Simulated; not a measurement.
# Pd3Cm, PBE: a self-consistent calculation at fixed positions

Program: an electronic-structure code (development build), plane waves with its own PAW datasets. The cell is strained, with displaced atoms. It was generated, and needn't be a real material.

## Input

Lengths are in Å, energies in eV and positions fractional. Keys for the starting density, mixing and convergence are left out.

```yaml
crystal:
  lattice:
    - [4.218059, 0.022654, -0.013285]
    - [0.022654, 4.267062, 0.12825]
    - [-0.013285, 0.12825, 4.209126]
  atoms:
    - { symbol: Pd, position: [0.983905, 0.470844, 0.482036], spin: 1.0 }
    - { symbol: Pd, position: [0.489297, 0.019323, 0.510636], spin: -1.0 }
    - { symbol: Pd, position: [0.491989, 0.518755, 0.032342], spin: 1.0 }
    - { symbol: Cm, position: [0.998665, 0.986796, 0.99438], spin: -7.0 }
kpoints:
  mp_grid: { grid: [4, 4, 4], shift: [0.5, 0.5, 0.0] }
magnetization:
  spin_polarized: true
scf:
  occupations: { method: fermi_dirac, width: 0.0959 }
hamiltonian:
  pseudopotentials: { kind: paw }
  xc: pbe
basis:
  ecutwfc: 420
```

## Result

- Free energy: -37115.7597 eV per cell, -9278.9399 eV per atom (its zero depends on the PAW datasets)
- Energy extrapolated to zero smearing: -37115.7273 eV per cell
- Valence electrons: 72
- k-points at the start of the run: 32
- Spin: collinear
- Total spin moment of the cell: about -7.0 μB

Electrons near each atom are the smooth valence density's integral over a sphere (radii in Å: Pd 1.40, Cm 1.40). The spheres may overlap, only waves up to 11 Å⁻¹ are summed, and the values aren't ionic charges. The spin moments are the program's own, from other spheres that don't overlap.

| Atom | Electrons | Spin moment, μB |
|---|---|---|
| Pd 1 | 17.26 | -0.03 |
| Pd 2 | 17.25 | -0.03 |
| Pd 3 | 17.25 | -0.03 |
| Cm 4 | 15.46 | -6.63 |

Long-wave Fourier components of the smooth valence density, as its integral over the cell times exp(-iG·r), in electrons:

| h k l | d, Å | Re | Im |
|---|---|---|---|
| 0 1 0 | 4.261 | -1.52 | -1.61 |
| 1 0 0 | 4.218 | -1.75 | -0.14 |
| 0 0 1 | 4.203 | -1.90 | -3.09 |
| 0 1 1 | 3.087 | -1.82 | 10.6 |
| 1 1 0 | 3.014 | -1.67 | -2.58 |
| 1 0 -1 | 2.987 | -1.82 | -1.46 |
| 1 -1 0 | 2.981 | -2.05 | 0.03 |
| 1 0 1 | 2.967 | -1.70 | -0.29 |
| 0 1 -1 | 2.906 | -2.09 | 0.90 |
| 1 1 1 | 2.495 | 35.9 | 0.97 |
| 1 -1 -1 | 2.488 | 35.8 | 3.28 |
| 1 1 -1 | 2.407 | 35.4 | 3.41 |
| 1 -1 1 | 2.379 | 35.0 | 0.81 |
| 0 2 0 | 2.131 | 29.3 | 0.05 |

This state isn't known to be the ground state. An open f shell has many self-consistent states, and a run often ends in a higher one.
